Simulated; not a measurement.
# S4Na6Au2Pr3Ga3Mg3, a composed functional: a self-consistent calculation at fixed positions

Program: an electronic-structure code (development build), plane waves with its own PAW datasets. The cell is a stack of two films. It was generated, and needn't be a real material.

## Input

Lengths are in Å, energies in eV and positions fractional. Keys for the starting density, mixing and convergence are left out.

```yaml
crystal:
  lattice:
    - [7.391199, -0.271563, -0.104649]
    - [3.173913, 6.626005, -0.123945]
    - [-0.167517, -0.136619, 11.519811]
  atoms:
    - { symbol: S, position: [0.017991, 0.099382, 0.169794] }
    - { symbol: S, position: [0.28523, 0.394253, 0.281008] }
    - { symbol: S, position: [0.664852, 0.735971, 0.037875] }
    - { symbol: S, position: [0.621859, 0.766853, 0.418419] }
    - { symbol: Na, position: [0.882519, 0.526571, 0.220529] }
    - { symbol: Na, position: [0.224847, 0.055629, 0.38112] }
    - { symbol: Na, position: [0.341531, 0.165879, 0.082643] }
    - { symbol: Na, position: [0.105175, 0.576133, 0.481596] }
    - { symbol: Na, position: [0.728236, 0.093925, 0.337908] }
    - { symbol: Na, position: [0.299831, 0.689826, 0.097871] }
    - { symbol: Au, position: [0.824495, 0.918996, 0.106436] }
    - { symbol: Au, position: [0.503719, 0.551238, 0.354184] }
    - { symbol: Pr, position: [0.571023, 0.99533, 0.867475] }
    - { symbol: Pr, position: [0.725422, 0.412379, 0.853906] }
    - { symbol: Pr, position: [0.136457, 0.859309, 0.839829] }
    - { symbol: Ga, position: [0.136985, 0.418704, 0.847029] }
    - { symbol: Ga, position: [0.485506, 0.74139, 0.660813] }
    - { symbol: Ga, position: [0.806398, 0.071906, 0.66442] }
    - { symbol: Mg, position: [0.923227, 0.637143, 0.659908] }
    - { symbol: Mg, position: [0.406801, 0.373355, 0.663024] }
    - { symbol: Mg, position: [0.147612, 0.186273, 0.648939] }
kpoints:
  mp_grid: { grid: [3, 3, 2], shift: [0.5, 0.0, 0.0] }
magnetization:
  spin_polarized: false
scf:
  occupations: { method: fermi_dirac }
  lower_state_search: "off"
hamiltonian:
  pseudopotentials: { kind: paw }
  xc:
    exchange: { pbe: { weight: 1.0, kappa: 0.897, mu: 0.1562 } }
    correlation: pbesol
basis:
  ecutwfc: 420
```

## Result

- Free energy: -76253.2906 eV per cell, -3631.1091 eV per atom (its zero depends on the PAW datasets)
- Energy extrapolated to zero smearing: -76252.4720 eV per cell
- Valence electrons: 224
- k-points at the start of the run: 10
- Spin: not polarised

Electrons near each atom are the smooth valence density's integral over a sphere (radii in Å: S 1.32, Na 1.40, Au 1.40, Pr 1.40, Ga 1.40, Mg 1.40). The spheres may overlap, only waves up to 11 Å⁻¹ are summed, and the values aren't ionic charges.

| Atom | Electrons |
|---|---|
| S 1 | 5.28 |
| S 2 | 5.29 |
| S 3 | 5.52 |
| S 4 | 5.39 |
| Na 5 | 8.27 |
| Na 6 | 8.23 |
| Na 7 | 8.29 |
| Na 8 | 8.35 |
| Na 9 | 8.22 |
| Na 10 | 8.22 |
| Au 11 | 18.00 |
| Au 12 | 17.98 |
| Pr 13 | 10.48 |
| Pr 14 | 10.40 |
| Pr 15 | 10.41 |
| Ga 16 | 11.91 |
| Ga 17 | 11.77 |
| Ga 18 | 11.87 |
| Mg 19 | 8.90 |
| Mg 20 | 8.89 |
| Mg 21 | 8.90 |

Long-wave Fourier components of the smooth valence density, as its integral over the cell times exp(-iG·r), in electrons:

| h k l | d, Å | Re | Im |
|---|---|---|---|
| 0 0 1 | 11.514 | 2.19 | 12.1 |
| 1 0 0 | 6.783 | -4.37 | 3.82 |
| 0 1 0 | 6.737 | -1.63 | 11.9 |
| 1 1 0 | 6.161 | -4.06 | 10.9 |
| 1 0 -1 | 5.886 | 3.51 | 1.02 |
| 0 1 -1 | 5.878 | 11.8 | 2.65 |
| 1 0 1 | 5.803 | 15.0 | 14.7 |
| 0 0 2 | 5.757 | -29.9 | -6.29 |
| 0 1 1 | 5.753 | 25.7 | 2.62 |
| 1 1 -1 | 5.518 | -10.8 | 17.7 |
| 1 1 1 | 5.350 | -8.48 | 0.90 |
| 0 1 -2 | 4.431 | 0.05 | 33.7 |
| 1 0 -2 | 4.424 | -10.8 | 11.5 |
| 1 0 2 | 4.355 | 4.05 | -23.3 |

This state isn't known to be the ground state.
